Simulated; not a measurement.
# Gd4Rb2Cu2S8, BLYP: a self-consistent calculation at fixed positions

Program: an electronic-structure code (development build), plane waves with its own PAW datasets. The cell is strained, with displaced atoms. It was generated, and needn't be a real material.

## Input

Lengths are in Å, energies in eV and positions fractional. Keys for the starting density, mixing and convergence are left out.

```yaml
crystal:
  lattice:
    - [4.013485, -0.038661, 0.104602]
    - [2.072945, -7.03497, -0.074705]
    - [-0.360987, -0.25596, -13.368729]
  atoms:
    - { symbol: Gd, position: [0.437064, 0.273978, 0.934861] }
    - { symbol: Gd, position: [0.67174, 0.758316, 0.45075] }
    - { symbol: Gd, position: [0.662316, 0.684493, 0.064777] }
    - { symbol: Gd, position: [0.329406, 0.33447, 0.565323] }
    - { symbol: Rb, position: [0.107295, 0.771088, 0.766447] }
    - { symbol: Rb, position: [0.909969, 0.201789, 0.232566] }
    - { symbol: Cu, position: [0.828733, 0.341553, 0.734925] }
    - { symbol: Cu, position: [0.124186, 0.656686, 0.241817] }
    - { symbol: S, position: [0.408995, 0.130689, 0.75212] }
    - { symbol: S, position: [0.618791, 0.835042, 0.238777] }
    - { symbol: S, position: [0.273319, 0.480575, 0.393748] }
    - { symbol: S, position: [0.728948, 0.548743, 0.902079] }
    - { symbol: S, position: [0.748174, 0.538249, 0.594022] }
    - { symbol: S, position: [0.235497, 0.467934, 0.127687] }
    - { symbol: S, position: [0.037022, 0.995385, 0.985466] }
    - { symbol: S, position: [0.012212, 0.987437, 0.510912] }
kpoints:
  mp_grid: { grid: [5, 3, 2], shift: [0.0, 0.0, 0.5] }
magnetization:
  spin_polarized: false
scf:
  occupations: { method: cold, width: 0.1235 }
  lower_state_search: "off"
hamiltonian:
  pseudopotentials: { kind: paw }
  xc: blyp
basis:
  ecutwfc: 420
```

## Result

- Free energy: -64488.8691 eV per cell, -4030.5543 eV per atom (its zero depends on the PAW datasets)
- Energy extrapolated to zero smearing: -64488.9392 eV per cell
- Valence electrons: 176
- k-points at the start of the run: 15
- Spin: not polarised

Electrons near each atom are the smooth valence density's integral over a sphere (radii in Å: Gd 1.40, Rb 1.40, Cu 1.40, S 1.32). The spheres may overlap, only waves up to 11 Å⁻¹ are summed, and the values aren't ionic charges.

| Atom | Electrons |
|---|---|
| Gd 1 | 15.84 |
| Gd 2 | 15.95 |
| Gd 3 | 16.06 |
| Gd 4 | 16.04 |
| Rb 5 | 7.51 |
| Rb 6 | 7.50 |
| Cu 7 | 18.51 |
| Cu 8 | 19.16 |
| S 9 | 5.37 |
| S 10 | 5.58 |
| S 11 | 5.46 |
| S 12 | 5.53 |
| S 13 | 5.71 |
| S 14 | 5.70 |
| S 15 | 5.31 |
| S 16 | 5.33 |

Long-wave Fourier components of the smooth valence density, as its integral over the cell times exp(-iG·r), in electrons:

| h k l | d, Å | Re | Im |
|---|---|---|---|
| 0 0 1 | 13.348 | 0.29 | 1.38 |
| 0 1 0 | 7.011 | -36.0 | 3.59 |
| 0 0 2 | 6.674 | -0.05 | -7.99 |
| 0 1 1 | 6.306 | 42.8 | -1.23 |
| 0 1 -1 | 6.112 | -42.1 | -1.30 |
| 0 1 2 | 4.928 | 4.26 | 13.7 |
| 0 1 -2 | 4.745 | 6.97 | -7.64 |
| 0 0 3 | 4.449 | -8.03 | 5.86 |
| 1 1 0 | 3.875 | -11.5 | 8.33 |
| 1 0 0 | 3.833 | -1.39 | 7.70 |
| 0 1 3 | 3.823 | 16.2 | -13.6 |
| 1 1 -1 | 3.764 | -8.06 | -9.45 |
| 1 0 -1 | 3.746 | 4.82 | 9.50 |
| 0 1 -3 | 3.694 | -18.7 | -7.26 |

A later search on this cell and these settings reached a state 1.9 meV per atom lower, so the state above isn't the ground state.
